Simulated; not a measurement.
# Ge8Pt4Er4, r2SCAN: a self-consistent calculation at fixed positions

Program: an electronic-structure code (development build), plane waves with its own PAW datasets. The cell is a known structure type with other elements put in, at an estimated volume. It was generated, and needn't be a real material.

## Input

Lengths are in Å, energies in eV and positions fractional. Keys for the starting density, mixing and convergence are left out.

```yaml
crystal:
  lattice:
    - [0.0, 0.0, 8.720382]
    - [4.320143, 0.0, 0.0]
    - [2.160072, 8.15621, -4.360191]
  atoms:
    - { symbol: Ge, position: [0.5716, 0.4284, 0.1432] }
    - { symbol: Ge, position: [0.4284, 0.5716, 0.8568] }
    - { symbol: Ge, position: [0.0552, 0.4448, 0.1104] }
    - { symbol: Ge, position: [0.9448, 0.5552, 0.8896] }
    - { symbol: Pt, position: [0.3918, 0.3695, 0.261] }
    - { symbol: Pt, position: [0.1308, 0.6305, 0.739] }
    - { symbol: Pt, position: [0.6082, 0.6305, 0.739] }
    - { symbol: Pt, position: [0.8692, 0.3695, 0.261] }
    - { symbol: Er, position: [0.2388, 0.0, 0.0] }
    - { symbol: Er, position: [0.7612, 0.0, 0.0] }
    - { symbol: Ge, position: [0.6418, 0.1917, 0.6166] }
    - { symbol: Ge, position: [0.0252, 0.8083, 0.3834] }
    - { symbol: Ge, position: [0.3582, 0.8083, 0.3834] }
    - { symbol: Ge, position: [0.9748, 0.1917, 0.6166] }
    - { symbol: Er, position: [0.7108, 0.7892, 0.4216] }
    - { symbol: Er, position: [0.2892, 0.2108, 0.5784] }
kpoints:
  mp_grid: { grid: [3, 4, 3], shift: [0.0, 0.5, 0.5] }
magnetization:
  spin_polarized: false
scf:
  occupations: { method: fermi_dirac, width: 0.1188 }
hamiltonian:
  pseudopotentials: { kind: paw }
  xc: r2scan
basis:
  ecutwfc: 500
```

## Result

- Free energy: -132966.2957 eV per cell, -8310.3935 eV per atom (its zero depends on the PAW datasets)
- Energy extrapolated to zero smearing: -132965.3410 eV per cell
- Valence electrons: 272
- k-points at the start of the run: 18 (the crystal's symmetry wasn't imposed)
- Spin: not polarised

Electrons near each atom are the smooth valence density's integral over a sphere (radii in Å: Ge 1.40, Pt 1.40, Er 1.40). The spheres may overlap, only waves up to 11 Å⁻¹ are summed, and the values aren't ionic charges.

| Atom | Electrons |
|---|---|
| Ge 1 | 13.58 |
| Ge 2 | 13.58 |
| Ge 3 | 14.01 |
| Ge 4 | 14.01 |
| Pt 5 | 17.27 |
| Pt 6 | 17.27 |
| Pt 7 | 17.27 |
| Pt 8 | 17.27 |
| Er 9 | 19.98 |
| Er 10 | 19.98 |
| Ge 11 | 13.03 |
| Ge 12 | 13.03 |
| Ge 13 | 13.03 |
| Ge 14 | 13.03 |
| Er 15 | 20.03 |
| Er 16 | 20.03 |

Long-wave Fourier components of the smooth valence density, as its integral over the cell times exp(-iG·r), in electrons:

| h k l | d, Å | Re | Im |
|---|---|---|---|
| 0 0 1 | 8.156 | -2.26 | 0.00 |
| 1 0 0 | 7.691 | 0.12 | 0.00 |
| 1 0 -1 | 7.691 | 0.12 | 0.00 |
| 1 0 1 | 4.614 | 15.8 | 0.00 |
| 1 0 -2 | 4.614 | 15.8 | 0.00 |
| 2 0 -1 | 4.360 | -32.3 | 0.00 |
| 0 1 1 | 4.176 | -20.3 | 0.00 |
| 0 1 0 | 4.176 | -20.3 | 0.00 |
| 0 0 2 | 4.078 | 3.03 | 0.00 |
| 1 1 0 | 3.871 | -5.27 | 0.00 |
| 1 -1 -1 | 3.871 | -5.27 | 0.00 |
| 2 0 0 | 3.845 | -12.2 | 0.00 |
| 2 0 -2 | 3.845 | -12.2 | 0.00 |
| 1 1 1 | 3.497 | 11.2 | 0.00 |

This state isn't known to be the ground state.
